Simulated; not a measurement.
# ZnAuF3, a composed functional: a self-consistent calculation at fixed positions

Program: an electronic-structure code (development build), plane waves with its own PAW datasets. The cell is a known structure type with other elements put in, then strained and with its atoms displaced. It was generated, and needn't be a real material.

## Input

Lengths are in Å, energies in eV and positions fractional. Keys for the starting density, mixing and convergence are left out.

```yaml
crystal:
  lattice:
    - [3.92386, 0.001812, 0.003139]
    - [0.001812, 3.93663, 0.006059]
    - [0.003139, 0.006059, 3.938724]
  atoms:
    - { symbol: Zn, position: [0.50623, 0.486149, 0.504271] }
    - { symbol: Au, position: [0.990325, 0.017072, 0.984642] }
    - { symbol: F, position: [0.526901, 0.518597, 0.001574] }
    - { symbol: F, position: [0.980462, 0.511235, 0.504736] }
    - { symbol: F, position: [0.540166, 0.001144, 0.452268] }
kpoints:
  mp_grid: { grid: [5, 5, 5], shift: [0.5, 0.5, 0.0] }
magnetization:
  spin_polarized: false
scf:
  occupations: { method: fermi_dirac }
  lower_state_search: "off"
hamiltonian:
  pseudopotentials: { kind: paw }
  xc: { exchange: { rpw86: 0.47, slater: 0.53 }, correlation: pbe }
basis:
  ecutwfc: 420
```

## Result

- Free energy: -18658.1845 eV per cell, -3731.6369 eV per atom (its zero depends on the PAW datasets)
- Energy extrapolated to zero smearing: -18658.1694 eV per cell
- Valence electrons: 52
- k-points at the start of the run: 63
- Spin: not polarised

Electrons near each atom are the smooth valence density's integral over a sphere (radii in Å: Zn 1.40, Au 1.40, F 0.96). The spheres may overlap, only waves up to 11 Å⁻¹ are summed, and the values aren't ionic charges.

| Atom | Electrons |
|---|---|
| Zn 1 | 12.08 |
| Au 2 | 17.44 |
| F 3 | 6.68 |
| F 4 | 6.69 |
| F 5 | 6.68 |

Long-wave Fourier components of the smooth valence density, as its integral over the cell times exp(-iG·r), in electrons:

| h k l | d, Å | Re | Im |
|---|---|---|---|
| 0 0 1 | 3.939 | -1.17 | -0.06 |
| 0 1 0 | 3.937 | -1.38 | -1.24 |
| 1 0 0 | 3.924 | -1.18 | 4.50 |
| 0 1 1 | 2.789 | 14.0 | -1.00 |
| 1 0 1 | 2.782 | 13.7 | 1.87 |
| 1 1 0 | 2.780 | 13.7 | -0.53 |
| 0 1 -1 | 2.780 | 13.8 | 0.61 |
| 1 -1 0 | 2.778 | 13.8 | 0.80 |
| 1 0 -1 | 2.778 | 13.1 | -3.19 |
| 1 1 1 | 2.275 | 14.8 | -0.74 |
| 1 -1 -1 | 2.271 | 14.3 | -0.19 |
| 1 -1 1 | 2.269 | 14.7 | 4.07 |
| 1 1 -1 | 2.268 | 14.1 | -5.00 |
| 0 0 2 | 1.969 | 24.3 | 2.88 |

This state isn't known to be the ground state.
